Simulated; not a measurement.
# PdBr4, PBE: a self-consistent calculation at fixed positions

Program: an electronic-structure code (development build), plane waves with its own PAW datasets. The system is an isolated atom, molecule or cluster in a periodic box.

## Input

Lengths are in Å, energies in eV and positions fractional. Keys for the starting density, mixing and convergence are left out.

```yaml
crystal:
  lattice:
    - [13.651683, 0.0, 0.0]
    - [0.0, 13.651683, 0.0]
    - [0.0, 0.0, 13.651683]
  atoms:
    - { symbol: Pd, position: [0.5, 0.5, 0.5] }
    - { symbol: Br, position: [0.60851357, 0.60851357, 0.60851357] }
    - { symbol: Br, position: [0.60851357, 0.39148643, 0.39148643] }
    - { symbol: Br, position: [0.39148643, 0.60851357, 0.39148643] }
    - { symbol: Br, position: [0.39148643, 0.39148643, 0.60851357] }
kpoints:
  mp_grid: { grid: [1, 1, 1], shift: [0.0, 0.0, 0.0] }
magnetization:
  spin_polarized: false
scf:
  occupations: { method: fermi_dirac, width: 0.0368 }
  lower_state_search: "off"
hamiltonian:
  pseudopotentials: { kind: paw }
  xc: pbe
basis:
  ecutwfc: 420
```

## Result

- Free energy: -18104.0917 eV per cell, -3620.8183 eV per atom (its zero depends on the PAW datasets)
- Energy extrapolated to zero smearing: -18104.0214 eV per cell
- Valence electrons: 46
- k-points at the start of the run: 1
- Spin: not polarised

Electrons near each atom are the smooth valence density's integral over a sphere (radii in Å: Pd 1.40, Br 1.40). The spheres may overlap, only waves up to 11 Å⁻¹ are summed, and the values aren't ionic charges.

| Atom | Electrons |
|---|---|
| Pd 1 | 16.90 |
| Br 2 | 5.87 |
| Br 3 | 5.87 |
| Br 4 | 5.87 |
| Br 5 | 5.87 |

Long-wave Fourier components of the smooth valence density, as its integral over the cell times exp(-iG·r), in electrons:

| h k l | d, Å | Re | Im |
|---|---|---|---|
| 0 0 1 | 13.652 | -38.3 | 0.00 |
| 0 1 0 | 13.652 | -38.3 | 0.00 |
| 1 0 0 | 13.652 | -38.3 | 0.00 |
| 0 1 1 | 9.653 | 32.5 | 0.00 |
| 0 1 -1 | 9.653 | 32.5 | 0.00 |
| 1 0 1 | 9.653 | 32.5 | 0.00 |
| 1 0 -1 | 9.653 | 32.5 | 0.00 |
| 1 1 0 | 9.653 | 32.5 | 0.00 |
| 1 -1 0 | 9.653 | 32.5 | 0.00 |
| 1 1 1 | 7.882 | -28.1 | -6.05 |
| 1 1 -1 | 7.882 | -28.1 | 6.05 |
| 1 -1 1 | 7.882 | -28.1 | 6.05 |
| 1 -1 -1 | 7.882 | -28.1 | -6.05 |
| 0 0 2 | 6.826 | 21.1 | 0.00 |

This state isn't known to be the ground state.
